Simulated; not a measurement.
# ZrN, a composed functional: a self-consistent calculation at fixed positions

Program: an electronic-structure code (development build), plane waves with its own PAW datasets. The cell matches entry 4303939 of the Crystallography Open Database, at 0.981 times its volume per atom.

## Input

Lengths are in Å, energies in eV and positions fractional. Keys for the starting density, mixing and convergence are left out.

```yaml
crystal:
  lattice:
    - [0.0, 2.26493884, 2.26493884]
    - [2.26493884, 0.0, 2.26493884]
    - [2.26493884, 2.26493884, 0.0]
  atoms:
    - { symbol: Zr, position: [0.0, 0.0, 0.0] }
    - { symbol: "N", position: [0.5, 0.5, 0.5] }
kpoints:
  mp_grid: { grid: [7, 7, 7], shift: [0.0, 0.0, 0.0] }
magnetization:
  spin_polarized: false
scf:
  occupations: { method: methfessel_paxton, width: 0.0379 }
  lower_state_search: "off"
hamiltonian:
  pseudopotentials: { kind: paw }
  xc: { exchange: r2scan, correlation: pbesol }
basis:
  ecutwfc: 500
```

## Result

- Free energy: -4591.9339 eV per cell, -2295.9670 eV per atom (its zero depends on the PAW datasets)
- Energy extrapolated to zero smearing: -4591.9338 eV per cell
- Valence electrons: 17
- k-points at the start of the run: 20
- Spin: not polarised

Electrons near each atom are the smooth valence density's integral over a sphere (radii in Å: Zr 1.40, N 1.02). The spheres may overlap, only waves up to 11 Å⁻¹ are summed, and the values aren't ionic charges.

| Atom | Electrons |
|---|---|
| Zr 1 | 10.41 |
| N 2 | 5.09 |

Long-wave Fourier components of the smooth valence density, as its integral over the cell times exp(-iG·r), in electrons:

| h k l | d, Å | Re | Im |
|---|---|---|---|
| 0 0 1 | 2.615 | 1.90 | 0.00 |
| 0 1 0 | 2.615 | 1.90 | 0.00 |
| 1 0 0 | 2.615 | 1.90 | 0.00 |
| 1 1 1 | 2.615 | 1.90 | 0.00 |
| 0 1 1 | 2.265 | 6.59 | 0.00 |
| 1 0 1 | 2.265 | 6.59 | 0.00 |
| 1 1 0 | 2.265 | 6.59 | 0.00 |
| 0 1 -1 | 1.602 | 3.01 | 0.00 |
| 1 0 -1 | 1.602 | 3.01 | 0.00 |
| 1 1 2 | 1.602 | 3.01 | 0.00 |
| 1 2 1 | 1.602 | 3.01 | 0.00 |
| 1 -1 0 | 1.602 | 3.01 | 0.00 |
| 2 1 1 | 1.602 | 3.01 | 0.00 |
| 0 1 2 | 1.366 | 0.21 | 0.00 |

This state isn't known to be the ground state.
